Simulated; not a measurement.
# TeRb2Br6, PBE: a self-consistent calculation at fixed positions

Program: an electronic-structure code (development build), plane waves with its own PAW datasets. The cell is a known structure type with other elements put in, then strained and with its atoms displaced. It was generated, and needn't be a real material.

## Input

Lengths are in Å, energies in eV and positions fractional. Keys for the starting density, mixing and convergence are left out.

```yaml
crystal:
  lattice:
    - [0.015988, 7.607903, -0.016395]
    - [7.61484, 0.015988, -0.042859]
    - [3.84572, 3.823538, -5.436099]
  atoms:
    - { symbol: Te, position: [0.977177, 0.964724, 0.017081] }
    - { symbol: Rb, position: [0.200688, 0.744223, 0.52718] }
    - { symbol: Rb, position: [0.739624, 0.265942, 0.508523] }
    - { symbol: Br, position: [0.254578, 0.269073, 0.474639] }
    - { symbol: Br, position: [0.777449, 0.715376, 0.50362] }
    - { symbol: Br, position: [0.279338, 0.295487, 0.946741] }
    - { symbol: Br, position: [0.278746, 0.757831, 0.941492] }
    - { symbol: Br, position: [0.799457, 0.735008, 0.938253] }
    - { symbol: Br, position: [0.779058, 0.243547, 0.012547] }
kpoints:
  mp_grid: { grid: [3, 3, 4], shift: [0.5, 0.5, 0.0] }
magnetization:
  spin_polarized: false
scf:
  occupations: { method: fermi_dirac }
  lower_state_search: "off"
hamiltonian:
  pseudopotentials: { kind: paw }
  xc: pbe
basis:
  ecutwfc: 420
```

## Result

- Free energy: -30222.2763 eV per cell, -3358.0307 eV per atom (its zero depends on the PAW datasets)
- Energy extrapolated to zero smearing: -30222.2761 eV per cell
- Valence electrons: 76
- k-points at the start of the run: 19
- Spin: not polarised

Electrons near each atom are the smooth valence density's integral over a sphere (radii in Å: Te 1.40, Rb 1.40, Br 1.40). The spheres may overlap, only waves up to 11 Å⁻¹ are summed, and the values aren't ionic charges.

| Atom | Electrons |
|---|---|
| Te 1 | 13.80 |
| Rb 2 | 7.46 |
| Rb 3 | 7.43 |
| Br 4 | 6.01 |
| Br 5 | 6.06 |
| Br 6 | 6.00 |
| Br 7 | 6.04 |
| Br 8 | 6.06 |
| Br 9 | 6.08 |

Long-wave Fourier components of the smooth valence density, as its integral over the cell times exp(-iG·r), in electrons:

| h k l | d, Å | Re | Im |
|---|---|---|---|
| 0 1 1 | 6.259 | 10.1 | 0.76 |
| 1 0 1 | 6.234 | 13.8 | 0.39 |
| 1 0 0 | 6.210 | 16.7 | 1.68 |
| 0 1 0 | 6.193 | 8.68 | 2.95 |
| 0 0 1 | 5.406 | 9.23 | 4.72 |
| 1 1 1 | 5.393 | 9.84 | 2.27 |
| 1 -1 0 | 5.371 | 9.82 | -5.16 |
| 1 1 2 | 3.839 | 13.3 | -2.05 |
| 1 -1 -1 | 3.820 | 12.3 | 4.29 |
| 0 2 1 | 3.807 | 13.0 | 0.65 |
| 2 0 1 | 3.804 | 12.9 | 6.45 |
| 1 -1 1 | 3.801 | 13.5 | 1.63 |
| 1 1 0 | 3.797 | 12.7 | 7.24 |
| 0 1 2 | 3.272 | 6.62 | -1.62 |

This state isn't known to be the ground state.
